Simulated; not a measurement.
# Na2In2H4, RPBE: a self-consistent calculation at fixed positions

Program: an electronic-structure code (development build), plane waves with its own PAW datasets. The cell is a known structure type with other elements put in, then strained and with its atoms displaced. It was generated, and needn't be a real material.

## Input

Lengths are in Å, energies in eV and positions fractional. Keys for the starting density, mixing and convergence are left out.

```yaml
crystal:
  lattice:
    - [-3.305067, 3.335626, 2.833544]
    - [3.286516, -3.356554, 2.836267]
    - [3.386827, 3.438315, -2.857523]
  atoms:
    - { symbol: Na, position: [0.249169, 0.268152, 0.998589] }
    - { symbol: Na, position: [0.721068, 0.730655, 0.988906] }
    - { symbol: In, position: [0.732032, 0.23681, 0.503485] }
    - { symbol: In, position: [0.257859, 0.765337, 0.497521] }
    - { symbol: H, position: [0.665656, 0.200097, 0.847832] }
    - { symbol: H, position: [0.20583, 0.315528, 0.489836] }
    - { symbol: H, position: [0.37665, 0.858655, 0.134198] }
    - { symbol: H, position: [0.821608, 0.705835, 0.49776] }
kpoints:
  mp_grid: { grid: [4, 4, 4], shift: [0.0, 0.0, 0.0] }
magnetization:
  spin_polarized: false
scf:
  occupations: { method: methfessel_paxton, width: 0.0185 }
  lower_state_search: "off"
hamiltonian:
  pseudopotentials: { kind: paw }
  xc: rpbe
basis:
  ecutwfc: 420
```

## Result

- Free energy: -14250.4501 eV per cell, -1781.3063 eV per atom (its zero depends on the PAW datasets)
- Energy extrapolated to zero smearing: -14250.4501 eV per cell
- Valence electrons: 48
- k-points at the start of the run: 36
- Spin: not polarised

Electrons near each atom are the smooth valence density's integral over a sphere (radii in Å: Na 1.40, In 1.40, H 0.66). The spheres may overlap, only waves up to 11 Å⁻¹ are summed, and the values aren't ionic charges.

| Atom | Electrons |
|---|---|
| Na 1 | 8.19 |
| Na 2 | 8.20 |
| In 3 | 11.49 |
| In 4 | 11.46 |
| H 5 | 0.61 |
| H 6 | 0.57 |
| H 7 | 0.60 |
| H 8 | 0.57 |

Long-wave Fourier components of the smooth valence density, as its integral over the cell times exp(-iG·r), in electrons:

| h k l | d, Å | Re | Im |
|---|---|---|---|
| 0 0 1 | 4.812 | -5.84 | 0.65 |
| 1 -1 0 | 4.696 | -5.44 | 0.48 |
| 0 1 -1 | 4.363 | -3.47 | 0.18 |
| 1 0 -1 | 4.334 | 0.86 | 0.01 |
| 1 0 0 | 4.332 | -3.33 | -0.10 |
| 0 1 0 | 4.307 | 0.16 | -0.13 |
| 1 -1 1 | 3.386 | 28.2 | 2.23 |
| 1 -1 -1 | 3.336 | 27.6 | 1.44 |
| 1 1 -1 | 2.835 | -24.2 | -1.88 |
| 0 1 -2 | 2.696 | -0.65 | 0.52 |
| 1 0 -2 | 2.677 | -0.54 | -0.41 |
| 1 0 1 | 2.675 | -2.48 | -0.03 |
| 0 1 1 | 2.657 | -1.15 | -0.27 |
| 1 -2 1 | 2.649 | 1.91 | 0.20 |

This state isn't known to be the ground state.
